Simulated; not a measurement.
# As4Pa2, a composed functional: a self-consistent calculation at fixed positions

Program: an electronic-structure code (development build), plane waves with its own PAW datasets. The cell is strained, with displaced atoms. It was generated, and needn't be a real material.

## Input

Lengths are in Å, energies in eV and positions fractional. Keys for the starting density, mixing and convergence are left out.

```yaml
crystal:
  lattice:
    - [3.964449, -0.12853, 0.000139]
    - [-0.12853, 4.016714, 0.089022]
    - [0.000286, 0.182329, 7.879212]
  atoms:
    - { symbol: As, position: [0.068432, 0.500439, 0.314697] }
    - { symbol: As, position: [0.506163, 0.053068, 0.663867] }
    - { symbol: As, position: [0.033599, 0.984, 0.9918] }
    - { symbol: As, position: [0.436983, 0.362028, 0.982202] }
    - { symbol: Pa, position: [0.018987, 0.462218, 0.737043] }
    - { symbol: Pa, position: [0.479584, 0.027996, 0.243542] }
kpoints:
  mp_grid: { grid: [3, 3, 2], shift: [0, 0, 0] }
magnetization:
  spin_polarized: false
scf:
  occupations: { method: fermi_dirac, width: 0.0207 }
hamiltonian:
  pseudopotentials: { kind: paw }
  xc:
    exchange: pbe
    correlation: pbe
    exx: { coeff: 0.357, omega: 0.174 }
basis:
  ecutwfc: 420
```

## Result

The hybrid ran on the mesh above. Its free energy and density were then corrected to a 5×5×3 mesh, by adding the change that a PBE run showed between the two meshes.

- Free energy: -46731.1394 eV per cell, -7788.5232 eV per atom (its zero depends on the PAW datasets)
- Valence electrons: 86
- k-points at the start of the run: 10
- Spin: not polarised

Electrons near each atom are the smooth valence density's integral over a sphere (radii in Å: As 1.40, Pa 1.40). The spheres may overlap, only waves up to 11 Å⁻¹ are summed, and the values aren't ionic charges.

| Atom | Electrons |
|---|---|
| As 1 | 14.41 |
| As 2 | 14.42 |
| As 3 | 14.74 |
| As 4 | 14.97 |
| Pa 5 | 9.80 |
| Pa 6 | 9.90 |

Long-wave Fourier components of the smooth valence density, as its integral over the cell times exp(-iG·r), in electrons:

| h k l | d, Å | Re | Im |
|---|---|---|---|
| 0 0 1 | 7.873 | 14.7 | 1.38 |
| 0 1 0 | 4.007 | 3.54 | -14.7 |
| 1 0 0 | 3.958 | -0.42 | -13.3 |
| 0 0 2 | 3.937 | -4.20 | 0.27 |
| 0 1 1 | 3.639 | 8.16 | 1.78 |
| 1 0 1 | 3.540 | -2.48 | -12.6 |
| 1 0 -1 | 3.533 | 5.84 | 2.67 |
| 0 1 -1 | 3.508 | -0.80 | -12.9 |
| 1 -1 0 | 2.911 | -8.33 | -6.11 |
| 0 1 2 | 2.874 | 4.20 | -18.7 |
| 1 0 2 | 2.794 | 3.41 | 11.8 |
| 1 0 -2 | 2.788 | -4.96 | -15.7 |
| 1 -1 -1 | 2.759 | 21.7 | -9.18 |
| 0 1 -2 | 2.747 | 7.23 | 12.1 |

This state isn't known to be the ground state.
